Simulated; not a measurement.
# Sn4Li5Co4Ti2, PBE: a self-consistent calculation at fixed positions

Program: an electronic-structure code (development build), plane waves with its own PAW datasets. The cell is a stack of two films. It was generated, and needn't be a real material.

## Input

Lengths are in Å, energies in eV and positions fractional. Keys for the starting density, mixing and convergence are left out.

```yaml
crystal:
  lattice:
    - [4.609097, -0.020339, -0.080562]
    - [2.322163, -3.681325, -0.141826]
    - [-0.254996, 0.371135, 14.227514]
  atoms:
    - { symbol: Sn, position: [0.649495, 0.127603, 0.036673] }
    - { symbol: Sn, position: [0.344435, 0.755508, 0.323808] }
    - { symbol: Li, position: [0.975865, 0.448599, 0.180933] }
    - { symbol: Li, position: [0.676594, 0.09781, 0.240894] }
    - { symbol: Li, position: [0.296494, 0.778167, 0.124787] }
    - { symbol: Li, position: [0.682194, 0.111585, 0.469533] }
    - { symbol: Li, position: [0.970305, 0.458638, 0.403975] }
    - { symbol: Co, position: [0.604198, 0.361647, 0.677208] }
    - { symbol: Co, position: [0.923991, 0.670779, 0.904043] }
    - { symbol: Co, position: [0.89643, 0.72515, 0.565612] }
    - { symbol: Co, position: [0.251475, 0.020507, 0.802628] }
    - { symbol: Ti, position: [0.932904, 0.699908, 0.729133] }
    - { symbol: Ti, position: [0.215743, 0.015431, 0.953336] }
    - { symbol: Sn, position: [0.250604, 0.041669, 0.62405] }
    - { symbol: Sn, position: [0.599297, 0.355698, 0.853659] }
kpoints:
  mp_grid: { grid: [5, 5, 2], shift: [0.5, 0.5, 0.5] }
magnetization:
  spin_polarized: false
scf:
  occupations: { method: fermi_dirac }
  lower_state_search: "off"
hamiltonian:
  pseudopotentials: { kind: paw }
  xc: pbe
basis:
  ecutwfc: 420
```

## Result

- Free energy: -50624.5129 eV per cell, -3374.9675 eV per atom (its zero depends on the PAW datasets)
- Energy extrapolated to zero smearing: -50624.3521 eV per cell
- Valence electrons: 163
- k-points at the start of the run: 25
- Spin: not polarised

Electrons near each atom are the smooth valence density's integral over a sphere (radii in Å: Sn 1.40, Li 1.40, Co 1.39, Ti 1.40). The spheres may overlap, only waves up to 11 Å⁻¹ are summed, and the values aren't ionic charges.

| Atom | Electrons |
|---|---|
| Sn 1 | 12.57 |
| Sn 2 | 12.27 |
| Li 3 | 2.60 |
| Li 4 | 2.80 |
| Li 5 | 2.90 |
| Li 6 | 3.00 |
| Li 7 | 2.81 |
| Co 8 | 16.78 |
| Co 9 | 16.99 |
| Co 10 | 16.70 |
| Co 11 | 17.08 |
| Ti 12 | 11.13 |
| Ti 13 | 11.39 |
| Sn 14 | 12.52 |
| Sn 15 | 12.70 |

Long-wave Fourier components of the smooth valence density, as its integral over the cell times exp(-iG·r), in electrons:

| h k l | d, Å | Re | Im |
|---|---|---|---|
| 0 0 1 | 14.205 | 10.1 | 57.3 |
| 0 0 2 | 7.103 | -7.66 | 6.04 |
| 0 0 3 | 4.735 | 14.6 | 20.8 |
| 1 1 0 | 3.915 | 0.80 | 2.94 |
| 1 0 0 | 3.888 | 4.58 | 2.77 |
| 1 1 -1 | 3.832 | 1.74 | 7.31 |
| 1 0 -1 | 3.751 | 1.61 | -9.18 |
| 1 0 1 | 3.748 | -6.94 | 6.96 |
| 1 1 1 | 3.719 | 1.99 | -5.65 |
| 0 1 0 | 3.667 | 11.8 | 11.7 |
| 0 1 -1 | 3.598 | 4.34 | -11.8 |
| 0 0 4 | 3.551 | -15.8 | -9.07 |
| 1 1 -2 | 3.516 | -28.2 | 14.8 |
| 0 1 1 | 3.506 | 13.6 | -9.93 |

This state isn't known to be the ground state.
